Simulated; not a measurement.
# Bi2Pd4O8Li2, LDA: a self-consistent calculation at fixed positions

Program: an electronic-structure code (development build), plane waves with its own PAW datasets. The cell is strained, with displaced atoms. It was generated, and needn't be a real material.

## Input

Lengths are in Å, energies in eV and positions fractional. Keys for the starting density, mixing and convergence are left out.

```yaml
crystal:
  lattice:
    - [6.882224, 0.075977, 0.011639]
    - [0.075977, 6.81712, 0.115249]
    - [0.007336, 0.072638, 4.247792]
  atoms:
    - { symbol: Bi, position: [0.28282, 0.248812, 0.552823] }
    - { symbol: Bi, position: [0.757835, 0.797821, 0.502865] }
    - { symbol: Pd, position: [0.003657, 0.007484, 0.989184] }
    - { symbol: Pd, position: [0.51, 0.991894, 0.998861] }
    - { symbol: Pd, position: [0.497299, 0.493916, 0.011191] }
    - { symbol: Pd, position: [0.030173, 0.518074, 0.029491] }
    - { symbol: O, position: [0.288999, 0.952752, 0.321715] }
    - { symbol: O, position: [0.540186, 0.272963, 0.273011] }
    - { symbol: O, position: [0.257464, 0.482006, 0.184624] }
    - { symbol: O, position: [0.920271, 0.256565, 0.232024] }
    - { symbol: O, position: [0.735882, 0.020563, 0.738175] }
    - { symbol: O, position: [0.011209, 0.75911, 0.782604] }
    - { symbol: O, position: [0.756308, 0.496149, 0.767557] }
    - { symbol: O, position: [0.435987, 0.756593, 0.743239] }
    - { symbol: Li, position: [0.751576, 0.250937, 0.547852] }
    - { symbol: Li, position: [0.253085, 0.714916, 0.496561] }
kpoints:
  mp_grid: { grid: [3, 3, 4], shift: [0.0, 0.5, 0.5] }
magnetization:
  spin_polarized: false
scf:
  occupations: { method: fermi_dirac }
  lower_state_search: "off"
hamiltonian:
  pseudopotentials: { kind: paw }
  xc: lda
basis:
  ecutwfc: 420
```

## Result

- Free energy: -56386.2769 eV per cell, -3524.1423 eV per atom (its zero depends on the PAW datasets)
- Energy extrapolated to zero smearing: -56386.2328 eV per cell
- Valence electrons: 156
- k-points at the start of the run: 18
- Spin: not polarised

Electrons near each atom are the smooth valence density's integral over a sphere (radii in Å: Bi 1.40, Pd 1.40, O 0.95, Li 1.40). The spheres may overlap, only waves up to 11 Å⁻¹ are summed, and the values aren't ionic charges.

| Atom | Electrons |
|---|---|
| Bi 1 | 12.85 |
| Bi 2 | 13.24 |
| Pd 3 | 17.42 |
| Pd 4 | 17.61 |
| Pd 5 | 18.07 |
| Pd 6 | 18.13 |
| O 7 | 5.54 |
| O 8 | 5.70 |
| O 9 | 5.98 |
| O 10 | 5.53 |
| O 11 | 5.88 |
| O 12 | 5.75 |
| O 13 | 5.57 |
| O 14 | 5.59 |
| Li 15 | 4.77 |
| Li 16 | 4.52 |

Long-wave Fourier components of the smooth valence density, as its integral over the cell times exp(-iG·r), in electrons:

| h k l | d, Å | Re | Im |
|---|---|---|---|
| 1 0 0 | 6.881 | -4.25 | -0.71 |
| 0 1 0 | 6.813 | 2.64 | 0.82 |
| 1 1 0 | 4.896 | -9.08 | 11.1 |
| 1 -1 0 | 4.789 | 7.96 | 3.08 |
| 0 0 1 | 4.246 | 32.3 | 2.53 |
| 0 1 1 | 3.660 | -20.6 | 6.89 |
| 1 0 1 | 3.618 | -6.97 | -1.93 |
| 1 0 -1 | 3.609 | 14.5 | -2.80 |
| 0 1 -1 | 3.550 | 7.02 | -4.84 |
| 2 0 0 | 3.441 | 24.9 | 4.87 |
| 0 2 0 | 3.406 | 29.0 | 7.72 |
| 1 1 1 | 3.250 | 12.6 | 0.19 |
| 1 -1 -1 | 3.212 | -11.6 | -1.22 |
| 1 1 -1 | 3.167 | 11.7 | 3.48 |

This state isn't known to be the ground state.
